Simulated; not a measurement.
# In4Ca2As4, PBE: a self-consistent calculation at fixed positions

Program: an electronic-structure code (development build), plane waves with its own PAW datasets. The cell is a known structure type with other elements put in, at an estimated volume. It was generated, and needn't be a real material.

## Input

Lengths are in Å, energies in eV and positions fractional. Keys for the starting density, mixing and convergence are left out.

```yaml
crystal:
  lattice:
    - [2.092782, 3.624803, 0.0]
    - [-2.092782, 3.624803, 0.0]
    - [0.0, 0.0, 17.952861]
  atoms:
    - { symbol: In, position: [0.33333, 0.33334, 0.1736] }
    - { symbol: In, position: [0.66667, 0.66666, 0.6736] }
    - { symbol: In, position: [0.33333, 0.33334, 0.3264] }
    - { symbol: In, position: [0.66667, 0.66666, 0.8264] }
    - { symbol: Ca, position: [0.0, 0.0, 0.0] }
    - { symbol: Ca, position: [0.0, 0.0, 0.5] }
    - { symbol: As, position: [0.33333, 0.33334, 0.60916] }
    - { symbol: As, position: [0.66667, 0.66666, 0.10916] }
    - { symbol: As, position: [0.33333, 0.33334, 0.89084] }
    - { symbol: As, position: [0.66667, 0.66666, 0.39084] }
kpoints:
  mp_grid: { grid: [5, 5, 1], shift: [0.0, 0.0, 0.5] }
magnetization:
  spin_polarized: false
scf:
  occupations: { method: fermi_dirac, width: 0.0158 }
  lower_state_search: "off"
hamiltonian:
  pseudopotentials: { kind: paw }
  xc: pbe
basis:
  ecutwfc: 420
```

## Result

- Free energy: -45455.4176 eV per cell, -4545.5418 eV per atom (its zero depends on the PAW datasets)
- Energy extrapolated to zero smearing: -45455.4176 eV per cell
- Valence electrons: 132
- k-points at the start of the run: 5
- Spin: not polarised

Electrons near each atom are the smooth valence density's integral over a sphere (radii in Å: In 1.40, Ca 1.40, As 1.40). The spheres may overlap, only waves up to 11 Å⁻¹ are summed, and the values aren't ionic charges.

| Atom | Electrons |
|---|---|
| In 1 | 11.52 |
| In 2 | 11.52 |
| In 3 | 11.52 |
| In 4 | 11.52 |
| Ca 5 | 8.39 |
| Ca 6 | 8.39 |
| As 7 | 14.16 |
| As 8 | 14.16 |
| As 9 | 14.16 |
| As 10 | 14.16 |

Long-wave Fourier components of the smooth valence density, as its integral over the cell times exp(-iG·r), in electrons:

| h k l | d, Å | Re | Im |
|---|---|---|---|
| 0 0 2 | 8.976 | 1.84 | 0.00 |
| 0 0 4 | 4.488 | -44.4 | 0.00 |
| 1 0 0 | 3.625 | -27.4 | 0.00 |
| 0 1 0 | 3.625 | -27.4 | 0.00 |
| 1 1 0 | 3.625 | -27.4 | 0.00 |
| 1 0 1 | 3.553 | -1.92 | 0.00 |
| 1 0 -1 | 3.553 | 1.92 | 0.00 |
| 0 1 1 | 3.553 | -1.92 | 0.00 |
| 0 1 -1 | 3.553 | 1.92 | 0.00 |
| 1 1 1 | 3.553 | 1.92 | 0.00 |
| 1 1 -1 | 3.553 | -1.92 | 0.00 |
| 1 0 2 | 3.361 | 17.4 | 0.00 |
| 1 0 -2 | 3.361 | 17.4 | 0.00 |
| 0 1 2 | 3.361 | 17.4 | 0.00 |

This state isn't known to be the ground state.
